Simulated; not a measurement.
# S2Mo, RPBE: a self-consistent calculation at fixed positions

Program: an electronic-structure code (development build), plane waves with its own PAW datasets. The cell is a slab in vacuum. It was generated, and needn't be a real material.

## Input

Lengths are in Å, energies in eV and positions fractional. Keys for the starting density, mixing and convergence are left out.

```yaml
crystal:
  lattice:
    - [6.371072, 0.0, 0.0]
    - [0.722926, -3.099419, 0.0]
    - [0.0, 0.0, 19.14336749]
  atoms:
    - { symbol: S, position: [0.232733, 0.099709, 0.4731538] }
    - { symbol: Mo, position: [0.931393, 0.300365, 0.55598199] }
    - { symbol: S, position: [0.737738, 0.314813, 0.44401801] }
kpoints:
  mp_grid: { grid: [3, 6, 1], shift: [0.0, 0.0, 0.0] }
magnetization:
  spin_polarized: false
scf:
  occupations: { method: fermi_dirac, width: 0.0428 }
  lower_state_search: "off"
hamiltonian:
  pseudopotentials: { kind: paw }
  xc: rpbe
efield:
  axis: 3
  dipole_correction: true
basis:
  ecutwfc: 420
```

## Result

- Free energy: -6769.7821 eV per cell, -2256.5940 eV per atom (its zero depends on the PAW datasets)
- Energy extrapolated to zero smearing: -6769.7671 eV per cell
- Valence electrons: 26
- k-points at the start of the run: 10
- Spin: not polarised

Electrons near each atom are the smooth valence density's integral over a sphere (radii in Å: S 1.32, Mo 1.40). The spheres may overlap, only waves up to 11 Å⁻¹ are summed, and the values aren't ionic charges.

| Atom | Electrons |
|---|---|
| S 1 | 4.96 |
| Mo 2 | 12.22 |
| S 3 | 4.96 |

Long-wave Fourier components of the smooth valence density, as its integral over the cell times exp(-iG·r), in electrons:

| h k l | d, Å | Re | Im |
|---|---|---|---|
| 0 0 1 | 19.143 | -24.2 | 1.66 |
| 0 0 2 | 9.572 | 19.4 | -2.96 |
| 0 0 3 | 6.381 | -12.9 | 3.68 |
| 1 0 0 | 6.205 | 10.9 | 4.91 |
| 1 0 1 | 5.902 | -10.9 | -0.67 |
| 1 0 -1 | 5.902 | -9.32 | -7.97 |
| 1 0 2 | 5.206 | 9.47 | -3.82 |
| 1 0 -2 | 5.206 | 6.41 | 9.28 |
| 0 0 4 | 4.786 | 6.04 | -3.77 |
| 1 0 3 | 4.448 | -7.03 | 7.57 |
| 1 0 -3 | 4.448 | -2.79 | -8.80 |
| 0 0 5 | 3.829 | -0.18 | 3.29 |
| 1 0 4 | 3.789 | 4.19 | -9.86 |
| 1 0 -4 | 3.789 | -0.82 | 6.96 |

This state isn't known to be the ground state.
